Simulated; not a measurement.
# SmIn, PBE: a self-consistent calculation at fixed positions

Program: an electronic-structure code (development build), plane waves with its own PAW datasets. The cell is a known structure type with other elements put in, then strained and with its atoms displaced. It was generated, and needn't be a real material.

## Input

Lengths are in Å, energies in eV and positions fractional. Keys for the starting density, mixing and convergence are left out.

```yaml
crystal:
  lattice:
    - [0.039761, 3.104478, 3.08391]
    - [3.121958, 0.042783, 3.080888]
    - [3.155098, 3.134595, 0.009643]
  atoms:
    - { symbol: Sm, position: [0.073271, 0.931665, 0.08298] }
    - { symbol: In, position: [0.510839, 0.469743, 0.494262] }
kpoints:
  mp_grid: { grid: [5, 5, 5], shift: [0.0, 0.5, 0.0] }
magnetization:
  spin_polarized: false
scf:
  occupations: { method: fermi_dirac, width: 0.1347 }
  lower_state_search: "off"
hamiltonian:
  pseudopotentials: { kind: paw }
  xc: pbe
basis:
  ecutwfc: 420
```

## Result

- Free energy: -13837.6285 eV per cell, -6918.8143 eV per atom (its zero depends on the PAW datasets)
- Energy extrapolated to zero smearing: -13837.0303 eV per cell
- Valence electrons: 29
- k-points at the start of the run: 63
- Spin: not polarised

Electrons near each atom are the smooth valence density's integral over a sphere (radii in Å: Sm 1.40, In 1.40). The spheres may overlap, only waves up to 11 Å⁻¹ are summed, and the values aren't ionic charges.

| Atom | Electrons |
|---|---|
| Sm 1 | 13.77 |
| In 2 | 11.67 |

Long-wave Fourier components of the smooth valence density, as its integral over the cell times exp(-iG·r), in electrons:

| h k l | d, Å | Re | Im |
|---|---|---|---|
| 1 1 1 | 3.612 | -0.03 | -6.75 |
| 0 0 1 | 3.597 | 0.03 | -5.39 |
| 1 0 0 | 3.552 | 0.33 | -3.89 |
| 0 1 0 | 3.547 | 0.59 | 2.55 |
| 0 1 1 | 3.118 | 16.5 | 0.95 |
| 1 0 1 | 3.098 | 12.7 | -7.54 |
| 1 1 0 | 3.078 | 16.4 | 0.67 |
| 1 1 2 | 2.224 | 8.21 | -4.34 |
| 1 2 1 | 2.193 | 11.0 | 1.07 |
| 1 0 -1 | 2.188 | 11.2 | -0.18 |
| 2 1 1 | 2.188 | 8.43 | -4.60 |
| 0 1 -1 | 2.179 | 8.65 | 5.65 |
| 1 -1 0 | 2.172 | 8.80 | -5.94 |
| 1 2 2 | 1.891 | -0.28 | -4.45 |

This state isn't known to be the ground state.
